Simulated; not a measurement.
# V2O2I2, PBE +U: a self-consistent calculation at fixed positions

Program: an electronic-structure code (development build), plane waves with its own PAW datasets. The cell is a known structure type with other elements put in, then strained and with its atoms displaced. It was generated, and needn't be a real material.

## Input

Lengths are in Å, energies in eV and positions fractional. Keys for the starting density, mixing and convergence are left out.

```yaml
crystal:
  lattice:
    - [4.109533, 0.003639, -0.000913]
    - [0.003258, 3.674803, 0.001689]
    - [-0.002037, 0.004211, 9.155232]
  atoms:
    - { symbol: V, position: [0.252764, 0.301518, 0.09541] }
    - { symbol: V, position: [0.766815, 0.69884, 0.887676] }
    - { symbol: O, position: [0.262703, 0.768729, 0.939097] }
    - { symbol: O, position: [0.757196, 0.243737, 0.032938] }
    - { symbol: I, position: [0.255482, 0.754982, 0.309879] }
    - { symbol: I, position: [0.764605, 0.207044, 0.682022] }
kpoints:
  mp_grid: { grid: [5, 5, 2], shift: [0.0, 0.5, 0.0] }
magnetization:
  spin_polarized: true
scf:
  occupations: { method: fermi_dirac }
hamiltonian:
  pseudopotentials: { kind: paw }
  xc: pbe
  hubbard:
    projectors: all-electron-ortho-atomic
    sites: [{ species: V, l: d, u: 2.71, j: 0.84 }]
basis:
  ecutwfc: 420
```

## Result

- Free energy: -21985.9019 eV per cell, -3664.3170 eV per atom (its zero depends on the PAW datasets)
- Energy extrapolated to zero smearing: -21985.9000 eV per cell
- Valence electrons: 72
- k-points at the start of the run: 26
- Spin: collinear
- Total spin moment of the cell: about 0.0 μB

Electrons near each atom are the smooth valence density's integral over a sphere (radii in Å: V 1.40, O 0.95, I 1.40). The spheres may overlap, only waves up to 11 Å⁻¹ are summed, and the values aren't ionic charges. The spin moments are the program's own, from other spheres that don't overlap.

| Atom | Electrons | Spin moment, μB |
|---|---|---|
| V 1 | 11.89 | -1.56 |
| V 2 | 12.02 | 1.54 |
| O 3 | 5.60 | -0.01 |
| O 4 | 5.61 | 0.01 |
| I 5 | 15.17 | 0.01 |
| I 6 | 15.19 | -0.01 |

Long-wave Fourier components of the smooth valence density, as its integral over the cell times exp(-iG·r), in electrons:

| h k l | d, Å | Re | Im |
|---|---|---|---|
| 0 0 1 | 9.155 | 18.0 | 1.71 |
| 0 0 2 | 4.578 | -4.39 | 1.19 |
| 1 0 0 | 4.109 | 1.41 | -0.07 |
| 1 0 -1 | 3.750 | 30.5 | -2.83 |
| 1 0 1 | 3.748 | -30.2 | 1.00 |
| 0 1 0 | 3.675 | -1.62 | 0.40 |
| 0 1 1 | 3.411 | 2.15 | 1.93 |
| 0 1 -1 | 3.409 | -12.4 | -2.79 |
| 1 0 -2 | 3.059 | -3.99 | 0.23 |
| 1 0 2 | 3.057 | 3.29 | -0.33 |
| 0 0 3 | 3.052 | 18.4 | 1.96 |
| 0 1 2 | 2.867 | -35.6 | -4.94 |
| 0 1 -2 | 2.864 | 30.1 | -1.76 |
| 1 1 0 | 2.742 | 12.0 | 1.13 |

This state isn't known to be the ground state.
